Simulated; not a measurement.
# Pu2S2, PBE with spin-orbit coupling: a self-consistent calculation at fixed positions

Program: an electronic-structure code (development build), plane waves with its own PAW datasets. The cell matches entry 1538743 of the Crystallography Open Database, at 1.027 times its volume per atom.

## Input

Lengths are in Å, energies in eV and positions fractional. Keys for the starting density, mixing and convergence are left out.

```yaml
crystal:
  lattice:
    - [2.79269865, 2.79269865, 5.58539731]
    - [-2.79269865, 2.79269865, 0.0]
    - [2.79269865, 2.79269865, 0.0]
  atoms:
    - { symbol: Pu, position: [0.0, 0.0, 0.0], spin: 5, spin_axis: [0.70711, 0.70711, 0.0] }
    - { symbol: Pu, position: [0.5, 0.5, 0.0], spin: -5, spin_axis: [0.70711, 0.70711, 0.0] }
    - { symbol: S, position: [0.0, 0.5, 0.5] }
    - { symbol: S, position: [0.5, 0.0, 0.5] }
kpoints:
  mp_grid: { grid: [3, 5, 6], shift: [0.0, 0.5, 0.0] }
magnetization:
  noncollinear: true
  spin_orbit: true
scf:
  occupations: { method: fermi_dirac }
hamiltonian:
  pseudopotentials: { kind: paw_fr }
  xc: pbe
basis:
  ecutwfc: 420
```

## Result

- Free energy: -32150.9092 eV per cell, -8037.7273 eV per atom (its zero depends on the PAW datasets)
- Energy extrapolated to zero smearing: -32150.7634 eV per cell
- Valence electrons: 44
- k-points at the start of the run: 90 (the crystal's symmetry wasn't imposed)
- Spin: spinor wavefunctions
- Total spin moment of the cell: about (0.0, 0.0, 0.0) μB

Electrons near each atom are the smooth valence density's integral over a sphere (radii in Å: Pu 1.40, S 1.32). The spheres may overlap, only waves up to 11 Å⁻¹ are summed, and the values aren't ionic charges. The spin moments are the program's own, under a smooth weight round each atom that overlaps its neighbours', so an atom can show some of a neighbour's spin and they needn't add up to the total.

| Atom | Electrons | Spin moment (x, y, z), μB |
|---|---|---|
| Pu 1 | 13.31 | 3.97, -0.07, 0.00 |
| Pu 2 | 13.31 | -3.97, 0.07, 0.00 |
| S 3 | 5.56 | 0.01, 0.00, 0.00 |
| S 4 | 5.56 | -0.01, 0.00, 0.00 |

Long-wave Fourier components of the smooth valence density, as the integral over the cell of the density times exp(-iG·r), in electrons:

| h k l | d, Å | Re | Im |
|---|---|---|---|
| 0 0 1 | 3.225 | 10.4 | 0.00 |
| 1 1 0 | 3.225 | 10.4 | 0.00 |
| 1 -1 0 | 3.225 | 10.4 | 0.00 |
| 2 0 1 | 3.225 | 10.4 | 0.00 |
| 2 0 0 | 2.793 | 18.2 | 0.00 |
| 1 1 1 | 2.793 | 18.2 | 0.00 |
| 1 -1 1 | 2.793 | 18.1 | 0.00 |
| 1 1 -1 | 1.975 | 8.36 | 0.00 |
| 1 -1 -1 | 1.975 | 8.41 | 0.00 |
| 3 1 1 | 1.975 | 8.41 | 0.00 |
| 3 -1 1 | 1.975 | 8.36 | 0.00 |
| 0 2 0 | 1.975 | 8.34 | 0.00 |
| 2 0 2 | 1.975 | 8.34 | 0.00 |
| 2 0 -1 | 1.684 | 3.76 | 0.00 |

This state isn't known to be the ground state. An open f shell has many self-consistent states, and a run often ends in a higher one.
